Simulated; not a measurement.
# MnAuSb, r2SCAN: a self-consistent calculation at fixed positions

Program: an electronic-structure code (development build), plane waves with its own PAW datasets. The cell is a known structure type with other elements put in, then strained and with its atoms displaced. It was generated, and needn't be a real material.

## Input

Lengths are in Å, energies in eV and positions fractional. Keys for the starting density, mixing and convergence are left out.

```yaml
crystal:
  lattice:
    - [-0.003843, 3.080002, 2.980447]
    - [3.101212, -0.080935, 3.05754]
    - [3.114784, 3.170666, -0.094507]
  atoms:
    - { symbol: Mn, position: [0.518972, 0.480271, 0.490792] }
    - { symbol: Au, position: [0.233086, 0.274673, 0.241837] }
    - { symbol: Sb, position: [0.017836, 0.997451, 0.011023] }
kpoints:
  mp_grid: { grid: [5, 5, 5], shift: [0.5, 0.5, 0.5] }
magnetization:
  spin_polarized: false
scf:
  occupations: { method: fermi_dirac }
  lower_state_search: "off"
hamiltonian:
  pseudopotentials: { kind: paw }
  xc: r2scan
basis:
  ecutwfc: 500
```

## Result

- Free energy: -23563.4693 eV per cell, -7854.4898 eV per atom (its zero depends on the PAW datasets)
- Energy extrapolated to zero smearing: -23563.3488 eV per cell
- Valence electrons: 49
- k-points at the start of the run: 63
- Spin: not polarised

Electrons near each atom are the smooth valence density's integral over a sphere (radii in Å: Mn 1.40, Au 1.40, Sb 1.40). The spheres may overlap, only waves up to 11 Å⁻¹ are summed, and the values aren't ionic charges.

| Atom | Electrons |
|---|---|
| Mn 1 | 14.29 |
| Au 2 | 18.20 |
| Sb 3 | 13.20 |

Long-wave Fourier components of the smooth valence density, as its integral over the cell times exp(-iG·r), in electrons:

| h k l | d, Å | Re | Im |
|---|---|---|---|
| 0 0 1 | 3.671 | -0.65 | -15.0 |
| 0 1 0 | 3.649 | -3.36 | -14.7 |
| 1 0 0 | 3.531 | 0.04 | -13.0 |
| 1 1 1 | 3.525 | -1.54 | 10.9 |
| 1 0 1 | 3.162 | 7.71 | -4.24 |
| 0 1 1 | 3.110 | 7.55 | 2.72 |
| 1 1 0 | 3.063 | 7.59 | -0.23 |
| 0 1 -1 | 2.263 | 23.5 | -0.62 |
| 1 1 2 | 2.220 | 22.9 | -0.05 |
| 1 -1 0 | 2.214 | 22.5 | -0.71 |
| 1 0 -1 | 2.188 | 22.6 | -1.29 |
| 1 2 1 | 2.176 | 22.3 | -0.64 |
| 2 1 1 | 2.142 | 21.9 | -1.32 |
| 1 0 2 | 1.931 | -3.27 | 5.01 |

This state isn't known to be the ground state.
